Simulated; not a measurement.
# Sr2SbMnO6, LDA +U: a self-consistent calculation at fixed positions

Program: an electronic-structure code (development build), plane waves with its own PAW datasets. The cell is strained, with displaced atoms. It was generated, and needn't be a real material.

## Input

Lengths are in Å, energies in eV and positions fractional. Keys for the starting density, mixing and convergence are left out.

```yaml
crystal:
  lattice:
    - [0.030557, 5.607439, -0.002082]
    - [5.631681, 0.030557, -0.027869]
    - [2.85139, 2.820512, -4.076393]
  atoms:
    - { symbol: Sr, position: [0.28408, 0.786192, 0.453988] }
    - { symbol: Sr, position: [0.736323, 0.27232, 0.529678] }
    - { symbol: Sb, position: [0.970116, 0.929357, 0.077046] }
    - { symbol: Mn, position: [0.448982, 0.466992, 0.052267] }
    - { symbol: O, position: [0.702846, 0.777558, 0.471549] }
    - { symbol: O, position: [0.228997, 0.233449, 0.56135] }
    - { symbol: O, position: [0.258615, 0.248757, 0.946815] }
    - { symbol: O, position: [0.279181, 0.80711, 0.955815] }
    - { symbol: O, position: [0.771127, 0.737256, 0.98328] }
    - { symbol: O, position: [0.822792, 0.25643, 0.90845] }
kpoints:
  mp_grid: { grid: [4, 4, 5], shift: [0.0, 0.5, 0.5] }
magnetization:
  spin_polarized: true
scf:
  occupations: { method: gaussian, width: 0.0272 }
hamiltonian:
  pseudopotentials: { kind: paw }
  xc: lda
  hubbard:
    projectors: all-electron-atomic
    sites: [{ species: Mn, l: d, u: 4.66, j: 0.54 }]
basis:
  ecutwfc: 420
```

## Result

- Free energy: -20397.2317 eV per cell, -2039.7232 eV per atom (its zero depends on the PAW datasets)
- Energy extrapolated to zero smearing: -20397.2313 eV per cell
- Valence electrons: 86
- k-points at the start of the run: 40
- Spin: collinear
- Total spin moment of the cell: about 4.0 μB

Electrons near each atom are the smooth valence density's integral over a sphere (radii in Å: Sr 1.40, Sb 1.40, Mn 1.40, O 0.95). The spheres may overlap, only waves up to 11 Å⁻¹ are summed, and the values aren't ionic charges. The spin moments are the program's own, from other spheres that don't overlap.

| Atom | Electrons | Spin moment, μB |
|---|---|---|
| Sr 1 | 8.07 | 0.00 |
| Sr 2 | 8.12 | 0.00 |
| Sb 3 | 15.10 | 0.00 |
| Mn 4 | 14.24 | 3.87 |
| O 5 | 5.93 | 0.01 |
| O 6 | 5.60 | -0.23 |
| O 7 | 5.69 | -0.06 |
| O 8 | 5.81 | 0.01 |
| O 9 | 5.68 | -0.01 |
| O 10 | 5.63 | -0.20 |

Eigenvalues of the Hubbard occupation matrices (spin up; spin down):

- Mn 4 3d: 0.90 0.96 0.99 1.00 1.00; 0.07 0.08 0.09 0.18 0.22

Long-wave Fourier components of the smooth valence density, as the integral over the cell of the density times exp(-iG·r), in electrons:

| h k l | d, Å | Re | Im |
|---|---|---|---|
| 0 1 1 | 4.649 | 7.24 | 1.48 |
| 1 0 1 | 4.616 | 2.63 | -2.50 |
| 1 0 0 | 4.613 | -1.72 | -2.32 |
| 0 1 0 | 4.606 | 1.47 | 1.74 |
| 0 0 1 | 4.061 | 18.2 | -1.82 |
| 1 1 1 | 3.995 | 19.9 | 4.39 |
| 1 -1 0 | 3.952 | 19.9 | -0.54 |
| 1 1 2 | 2.859 | 18.4 | -5.70 |
| 1 -1 -1 | 2.842 | 18.4 | 4.80 |
| 1 1 0 | 2.837 | 13.8 | 2.48 |
| 1 -1 1 | 2.823 | 17.0 | -9.40 |
| 0 2 1 | 2.816 | 18.1 | -2.79 |
| 2 0 1 | 2.804 | 16.6 | 5.57 |
| 0 1 2 | 2.450 | -3.73 | 3.96 |

This state isn't known to be the ground state.
